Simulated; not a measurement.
# IrBaF3, revPBE0: a self-consistent calculation at fixed positions

Program: an electronic-structure code (development build), plane waves with its own PAW datasets. The cell is a known structure type with other elements put in, at an estimated volume. It was generated, and needn't be a real material.

## Input

Lengths are in Å, energies in eV and positions fractional. Keys for the starting density, mixing and convergence are left out.

```yaml
crystal:
  lattice:
    - [4.293512, 0.0, 0.0]
    - [0.0, 4.293512, 0.0]
    - [0.0, 0.0, 4.293512]
  atoms:
    - { symbol: Ir, position: [0.0, 0.0, 0.0] }
    - { symbol: Ba, position: [0.5, 0.5, 0.5] }
    - { symbol: F, position: [0.5, 0.0, 0.0] }
    - { symbol: F, position: [0.0, 0.5, 0.0] }
    - { symbol: F, position: [0.0, 0.0, 0.5] }
kpoints:
  mp_grid: { grid: [3, 3, 3], shift: [0, 0, 0] }
magnetization:
  spin_polarized: false
scf:
  occupations: { method: gaussian, width: 0.0248 }
hamiltonian:
  pseudopotentials: { kind: paw }
  xc: revpbe0
basis:
  ecutwfc: 420
```

## Result

The hybrid ran on the mesh above. Its free energy and density were then corrected to a 4×4×4 mesh, by adding the change that a revPBE run showed between the two meshes.

- Free energy: -20326.9077 eV per cell, -4065.3815 eV per atom (its zero depends on the PAW datasets)
- Valence electrons: 48
- k-points at the start of the run: 4
- Spin: not polarised

Electrons near each atom are the smooth valence density's integral over a sphere (radii in Å: Ir 1.40, Ba 1.40, F 0.96). The spheres may overlap, only waves up to 11 Å⁻¹ are summed, and the values aren't ionic charges.

| Atom | Electrons |
|---|---|
| Ir 1 | 16.05 |
| Ba 2 | 7.29 |
| F 3 | 6.75 |
| F 4 | 6.75 |
| F 5 | 6.75 |

Long-wave Fourier components of the smooth valence density, as its integral over the cell times exp(-iG·r), in electrons:

| h k l | d, Å | Re | Im |
|---|---|---|---|
| 0 0 1 | 4.293 | 13.7 | 0.00 |
| 0 1 0 | 4.293 | 13.7 | 0.00 |
| 1 0 0 | 4.293 | 13.7 | 0.00 |
| 0 1 1 | 3.036 | 8.13 | 0.00 |
| 0 1 -1 | 3.036 | 8.13 | 0.00 |
| 1 0 1 | 3.036 | 8.13 | 0.00 |
| 1 0 -1 | 3.036 | 8.13 | 0.00 |
| 1 1 0 | 3.036 | 8.13 | 0.00 |
| 1 -1 0 | 3.036 | 8.13 | 0.00 |
| 1 1 1 | 2.479 | -8.70 | 0.00 |
| 1 1 -1 | 2.479 | -8.70 | 0.00 |
| 1 -1 1 | 2.479 | -8.70 | 0.00 |
| 1 -1 -1 | 2.479 | -8.70 | 0.00 |
| 0 0 2 | 2.147 | 20.7 | 0.00 |

This state isn't known to be the ground state.
